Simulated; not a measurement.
# Ag2Sn2Dy2, r2SCAN: a self-consistent calculation at fixed positions

Program: an electronic-structure code (development build), plane waves with its own PAW datasets. The cell matches entry 7209333 of the Crystallography Open Database, at 1.000 times its volume per atom.

## Input

Lengths are in Å, energies in eV and positions fractional. Keys for the starting density, mixing and convergence are left out.

```yaml
crystal:
  lattice:
    - [4.68227864, 0.0, 0.0]
    - [-2.34113932, 4.05497529, 0.0]
    - [0.0, 0.0, 7.34286875]
  atoms:
    - { symbol: Ag, position: [0.6667, 0.3333, 0.30797] }
    - { symbol: Ag, position: [0.3334, 0.6667, 0.80797] }
    - { symbol: Sn, position: [0.6667, 0.3333, 0.72] }
    - { symbol: Sn, position: [0.3334, 0.6667, 0.22] }
    - { symbol: Dy, position: [0.0, 0.0, 0.0] }
    - { symbol: Dy, position: [0.0, 0.0, 0.5] }
kpoints:
  mp_grid: { grid: [5, 5, 3], shift: [0.0, 0.0, 0.0] }
magnetization:
  spin_polarized: false
scf:
  occupations: { method: fermi_dirac }
  lower_state_search: standard
hamiltonian:
  pseudopotentials: { kind: paw }
  xc: r2scan
basis:
  ecutwfc: 500
```

## Result

- Free energy: -48515.7839 eV per cell, -8085.9640 eV per atom (its zero depends on the PAW datasets)
- Valence electrons: 106
- Spin: not polarised

Electrons near each atom are the smooth valence density's integral over a sphere (radii in Å: Ag 1.40, Sn 1.40, Dy 1.40). The spheres may overlap, only waves up to 11 Å⁻¹ are summed, and the values aren't ionic charges.

| Atom | Electrons |
|---|---|
| Ag 1 | 18.23 |
| Ag 2 | 18.23 |
| Sn 3 | 12.44 |
| Sn 4 | 12.44 |
| Dy 5 | 17.82 |
| Dy 6 | 17.82 |

Long-wave Fourier components of the smooth valence density, as its integral over the cell times exp(-iG·r), in electrons:

| h k l | d, Å | Re | Im |
|---|---|---|---|
| 0 1 0 | 4.055 | 4.83 | 0.00 |
| 1 0 0 | 4.055 | 4.81 | 0.01 |
| 1 -1 0 | 4.055 | 4.81 | 0.01 |
| 0 0 2 | 3.671 | -10.6 | 12.0 |
| 0 1 1 | 3.550 | -6.87 | 11.8 |
| 0 1 -1 | 3.550 | 6.87 | 11.8 |
| 1 0 1 | 3.550 | 6.87 | -11.8 |
| 1 0 -1 | 3.550 | -6.87 | -11.8 |
| 1 -1 1 | 3.550 | -6.87 | 11.8 |
| 1 -1 -1 | 3.550 | 6.87 | 11.8 |
| 0 1 2 | 2.722 | 39.1 | -5.01 |
| 0 1 -2 | 2.722 | 39.1 | 5.01 |
| 1 0 2 | 2.722 | 39.1 | -5.02 |
| 1 0 -2 | 2.722 | 39.1 | 5.01 |

This state isn't known to be the ground state.
